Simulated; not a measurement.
# Ge6ZrCo5, r2SCAN: a self-consistent calculation at fixed positions

Program: an electronic-structure code (development build), plane waves with its own PAW datasets. The cell is a crystal's, with a point defect. It was generated, and needn't be a real material.

## Input

Lengths are in Å, energies in eV and positions fractional. Keys for the starting density, mixing and convergence are left out.

```yaml
crystal:
  lattice:
    - [2.668604, 4.608708, -0.135174]
    - [-2.518207, 4.521876, -0.081334]
    - [-0.083063, -0.192849, 7.842042]
  atoms:
    - { symbol: Ge, position: [0.314795, 0.347107, 0.996602] }
    - { symbol: Ge, position: [0.667097, 0.6349, 0.009011] }
    - { symbol: Ge, position: [0.009167, 0.995689, 0.337166] }
    - { symbol: Ge, position: [0.027292, 0.979153, 0.651501] }
    - { symbol: Zr, position: [0.981481, 0.025031, 0.964501] }
    - { symbol: Co, position: [0.468811, 0.037957, 0.232222], spin: 3.0 }
    - { symbol: Co, position: [0.996183, 0.466634, 0.235652], spin: 3.0 }
    - { symbol: Co, position: [0.986321, 0.534796, 0.777577], spin: 3.0 }
    - { symbol: Co, position: [0.466898, 0.051772, 0.736538], spin: 3.0 }
    - { symbol: Co, position: [0.51205, 0.493648, 0.765091], spin: 3.0 }
    - { symbol: Ge, position: [0.362601, 0.37142, 0.505627] }
    - { symbol: Ge, position: [0.650043, 0.663727, 0.507548] }
kpoints:
  mp_grid: { grid: [4, 4, 3], shift: [0.0, 0.0, 0.0] }
magnetization:
  spin_polarized: true
scf:
  occupations: { method: fermi_dirac }
hamiltonian:
  pseudopotentials: { kind: paw }
  xc: r2scan
basis:
  ecutwfc: 500
```

## Result

- Free energy: -55669.8585 eV per cell, -4639.1549 eV per atom (its zero depends on the PAW datasets)
- Energy extrapolated to zero smearing: -55669.7368 eV per cell
- Valence electrons: 181
- k-points at the start of the run: 26
- Spin: collinear
- Total spin moment of the cell: about 6.3 μB

Electrons near each atom are the smooth valence density's integral over a sphere (radii in Å: Ge 1.40, Zr 1.40, Co 1.39). The spheres may overlap, only waves up to 11 Å⁻¹ are summed, and the values aren't ionic charges. The spin moments are the program's own, from other spheres that don't overlap.

| Atom | Electrons | Spin moment, μB |
|---|---|---|
| Ge 1 | 13.39 | -0.02 |
| Ge 2 | 13.30 | -0.04 |
| Ge 3 | 12.88 | -0.03 |
| Ge 4 | 13.14 | 0.02 |
| Zr 5 | 10.05 | 0.10 |
| Co 6 | 16.62 | 1.43 |
| Co 7 | 16.72 | 1.38 |
| Co 8 | 16.95 | 1.12 |
| Co 9 | 16.84 | 1.42 |
| Co 10 | 17.04 | 1.22 |
| Ge 11 | 13.07 | -0.03 |
| Ge 12 | 12.97 | -0.03 |

Long-wave Fourier components of the smooth valence density, as its integral over the cell times exp(-iG·r), in electrons:

| h k l | d, Å | Re | Im |
|---|---|---|---|
| 0 0 1 | 7.834 | 2.19 | 18.4 |
| 1 0 0 | 4.571 | -7.46 | -4.86 |
| 1 1 0 | 4.559 | -27.5 | -1.10 |
| 0 1 0 | 4.445 | -12.2 | -7.45 |
| 1 1 -1 | 4.025 | -5.07 | -17.1 |
| 1 0 -1 | 4.021 | 1.58 | 14.9 |
| 0 0 2 | 3.917 | -26.7 | -0.44 |
| 1 0 1 | 3.879 | 0.79 | -11.8 |
| 0 1 -1 | 3.877 | -5.30 | 9.00 |
| 1 1 1 | 3.861 | -17.5 | 13.1 |
| 0 1 1 | 3.856 | -14.0 | -17.3 |
| 1 1 -2 | 3.044 | 23.2 | -8.32 |
| 1 0 -2 | 3.037 | -9.16 | -3.99 |
| 0 1 -2 | 2.948 | -13.5 | 12.2 |

This state isn't known to be the ground state.
